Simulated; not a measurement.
# S2O8Mn2, PBE: a self-consistent calculation at fixed positions

Program: an electronic-structure code (development build), plane waves with its own PAW datasets. The cell matches entry 1538523 of the Crystallography Open Database, at 1.011 times its volume per atom.

## Input

Lengths are in Å, energies in eV and positions fractional. Keys for the starting density, mixing and convergence are left out.

```yaml
crystal:
  lattice:
    - [2.642883, 4.037333, 0.0]
    - [2.642883, -4.037333, 0.0]
    - [0.0, 0.0, -6.872398]
  atoms:
    - { symbol: S, position: [0.35, 0.65, 0.75] }
    - { symbol: S, position: [0.65, 0.35, 0.25] }
    - { symbol: O, position: [0.25, 0.75, 0.942] }
    - { symbol: O, position: [0.75, 0.25, 0.442] }
    - { symbol: O, position: [0.75, 0.25, 0.058] }
    - { symbol: O, position: [0.25, 0.75, 0.558] }
    - { symbol: Mn, position: [0.0, 0.0, 0.0] }
    - { symbol: Mn, position: [0.0, 0.0, 0.5] }
    - { symbol: O, position: [0.719, 0.781, 0.75] }
    - { symbol: O, position: [0.281, 0.219, 0.25] }
    - { symbol: O, position: [0.781, 0.719, 0.25] }
    - { symbol: O, position: [0.219, 0.281, 0.75] }
kpoints:
  mp_grid: { grid: [4, 4, 3], shift: [0.5, 0.5, 0.5] }
magnetization:
  spin_polarized: false
scf:
  occupations: { method: fermi_dirac }
  lower_state_search: "off"
hamiltonian:
  pseudopotentials: { kind: paw }
  xc: pbe
basis:
  ecutwfc: 420
```

## Result

- Free energy: -14131.9534 eV per cell, -1177.6628 eV per atom (its zero depends on the PAW datasets)
- Energy extrapolated to zero smearing: -14131.7132 eV per cell
- Valence electrons: 90
- k-points at the start of the run: 12
- Spin: not polarised

Electrons near each atom are the smooth valence density's integral over a sphere (radii in Å: S 1.32, O 0.95, Mn 1.40). The spheres may overlap, only waves up to 11 Å⁻¹ are summed, and the values aren't ionic charges.

| Atom | Electrons |
|---|---|
| S 1 | 8.19 |
| S 2 | 8.19 |
| O 3 | 5.81 |
| O 4 | 5.81 |
| O 5 | 5.81 |
| O 6 | 5.81 |
| Mn 7 | 14.33 |
| Mn 8 | 14.33 |
| O 9 | 5.73 |
| O 10 | 5.73 |
| O 11 | 5.73 |
| O 12 | 5.73 |

Long-wave Fourier components of the smooth valence density, as its integral over the cell times exp(-iG·r), in electrons:

| h k l | d, Å | Re | Im |
|---|---|---|---|
| 0 1 0 | 4.423 | 20.3 | 0.00 |
| 1 0 0 | 4.423 | 20.3 | 0.00 |
| 1 -1 0 | 4.037 | 20.0 | 0.00 |
| 0 1 1 | 3.719 | -11.9 | 0.00 |
| 0 1 -1 | 3.719 | 11.9 | 0.00 |
| 1 0 1 | 3.719 | 11.9 | 0.00 |
| 1 0 -1 | 3.719 | -11.9 | 0.00 |
| 1 -1 1 | 3.481 | -12.5 | 0.00 |
| 1 -1 -1 | 3.481 | 12.5 | 0.00 |
| 0 0 2 | 3.436 | 11.9 | 0.00 |
| 0 1 2 | 2.713 | 21.6 | 0.00 |
| 0 1 -2 | 2.713 | 21.6 | 0.00 |
| 1 0 2 | 2.713 | 21.6 | 0.00 |
| 1 0 -2 | 2.713 | 21.6 | 0.00 |

This state isn't known to be the ground state.
